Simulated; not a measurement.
# Mo, PBE: a self-consistent calculation at fixed positions

Program: an electronic-structure code (development build), plane waves with its own PAW datasets. The system is an isolated atom, molecule or cluster in a periodic box.

## Input

Lengths are in Å, energies in eV and positions fractional. Keys for the starting density, mixing and convergence are left out.

```yaml
crystal:
  lattice:
    - [11.337963, 0.0, 0.0]
    - [0.0, 10.980519, 0.0]
    - [0.0, 0.0, 11.438644]
  atoms:
    - { symbol: Mo, position: [0.5, 0.5, 0.5], spin: 6.0 }
kpoints:
  mp_grid: { grid: [1, 1, 1], shift: [0.0, 0.0, 0.0] }
magnetization:
  spin_polarized: true
scf:
  occupations: { method: fermi_dirac, width: 0.0857 }
hamiltonian:
  pseudopotentials: { kind: paw }
  xc: pbe
basis:
  ecutwfc: 420
```

## Result

- Free energy: -4949.7132 eV per cell, -4949.7132 eV per atom (its zero depends on the PAW datasets)
- Energy extrapolated to zero smearing: -4949.7132 eV per cell
- Valence electrons: 14
- k-points at the start of the run: 1
- Spin: collinear
- Total spin moment of the cell: about 6.0 μB

Electrons near each atom are the smooth valence density's integral over a sphere (radii in Å: Mo 1.40). The spheres may overlap, only waves up to 11 Å⁻¹ are summed, and the values aren't ionic charges. The spin moments are the program's own, from other spheres that don't overlap.

| Atom | Electrons | Spin moment, μB |
|---|---|---|
| Mo 1 | 12.23 | 6.00 |

Long-wave Fourier components of the smooth valence density, as its integral over the cell times exp(-iG·r), in electrons:

| h k l | d, Å | Re | Im |
|---|---|---|---|
| 0 0 1 | 11.439 | -13.3 | 0.00 |
| 1 0 0 | 11.338 | -13.3 | 0.00 |
| 0 1 0 | 10.980 | -13.3 | 0.00 |
| 1 0 1 | 8.053 | 12.7 | 0.00 |
| 1 0 -1 | 8.053 | 12.7 | 0.00 |
| 0 1 1 | 7.921 | 12.6 | 0.00 |
| 0 1 -1 | 7.921 | 12.6 | 0.00 |
| 1 1 0 | 7.888 | 12.6 | 0.00 |
| 1 -1 0 | 7.888 | 12.6 | 0.00 |
| 1 1 1 | 6.494 | -12.1 | 0.00 |
| 1 1 -1 | 6.494 | -12.1 | 0.00 |
| 1 -1 1 | 6.494 | -12.1 | 0.00 |
| 1 -1 -1 | 6.494 | -12.1 | 0.00 |
| 0 0 2 | 5.719 | 11.6 | 0.00 |

This state isn't known to be the ground state.
